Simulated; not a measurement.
# PaO2, PBE: a self-consistent calculation at fixed positions

Program: an electronic-structure code (development build), plane waves with its own PAW datasets. The cell is disordered. It was generated, and needn't be a real material.

## Input

Lengths are in Å, energies in eV and positions fractional. Keys for the starting density, mixing and convergence are left out.

```yaml
crystal:
  lattice:
    - [4.45417, 0.324812, 0.437119]
    - [-1.073388, 3.314885, 0.414946]
    - [-0.29715, -0.384755, 3.087995]
  atoms:
    - { symbol: Pa, position: [0.596597, 0.190126, 0.947303] }
    - { symbol: O, position: [0.339579, 0.622598, 0.454773] }
    - { symbol: O, position: [0.853545, 0.75587, 0.437594] }
kpoints:
  mp_grid: { grid: [4, 5, 6], shift: [0.0, 0.5, 0.0] }
magnetization:
  spin_polarized: false
scf:
  occupations: { method: fermi_dirac }
  lower_state_search: "off"
hamiltonian:
  pseudopotentials: { kind: paw }
  xc: pbe
basis:
  ecutwfc: 420
```

## Result

- Free energy: -14783.7207 eV per cell, -4927.9069 eV per atom (its zero depends on the PAW datasets)
- Energy extrapolated to zero smearing: -14783.6604 eV per cell
- Valence electrons: 25
- k-points at the start of the run: 62
- Spin: not polarised

Electrons near each atom are the smooth valence density's integral over a sphere (radii in Å: Pa 1.40, O 0.95). The spheres may overlap, only waves up to 11 Å⁻¹ are summed, and the values aren't ionic charges.

| Atom | Electrons |
|---|---|
| Pa 1 | 9.61 |
| O 2 | 5.53 |
| O 3 | 5.53 |

Long-wave Fourier components of the smooth valence density, as the integral over the cell of the density times exp(-iG·r), in electrons:

| h k l | d, Å | Re | Im |
|---|---|---|---|
| 1 0 0 | 4.374 | -5.99 | 4.16 |
| 0 1 0 | 3.419 | -1.20 | 2.91 |
| 0 0 1 | 3.125 | -4.09 | -1.47 |
| 1 -1 0 | 3.044 | -1.28 | -0.88 |
| 1 0 -1 | 2.543 | -2.46 | 3.37 |
| 1 0 1 | 2.542 | -3.18 | 0.90 |
| 1 1 0 | 2.442 | 1.51 | 6.50 |
| 0 1 1 | 2.340 | 6.14 | -7.05 |
| 0 1 -1 | 2.274 | 0.38 | -8.56 |
| 1 -1 -1 | 2.209 | -4.30 | -1.10 |
| 2 0 0 | 2.187 | -1.48 | 3.95 |
| 1 -1 1 | 2.153 | -2.93 | -3.85 |
| 2 -1 0 | 2.063 | 7.95 | -0.18 |
| 1 1 1 | 1.943 | 0.10 | -0.71 |

This state isn't known to be the ground state.
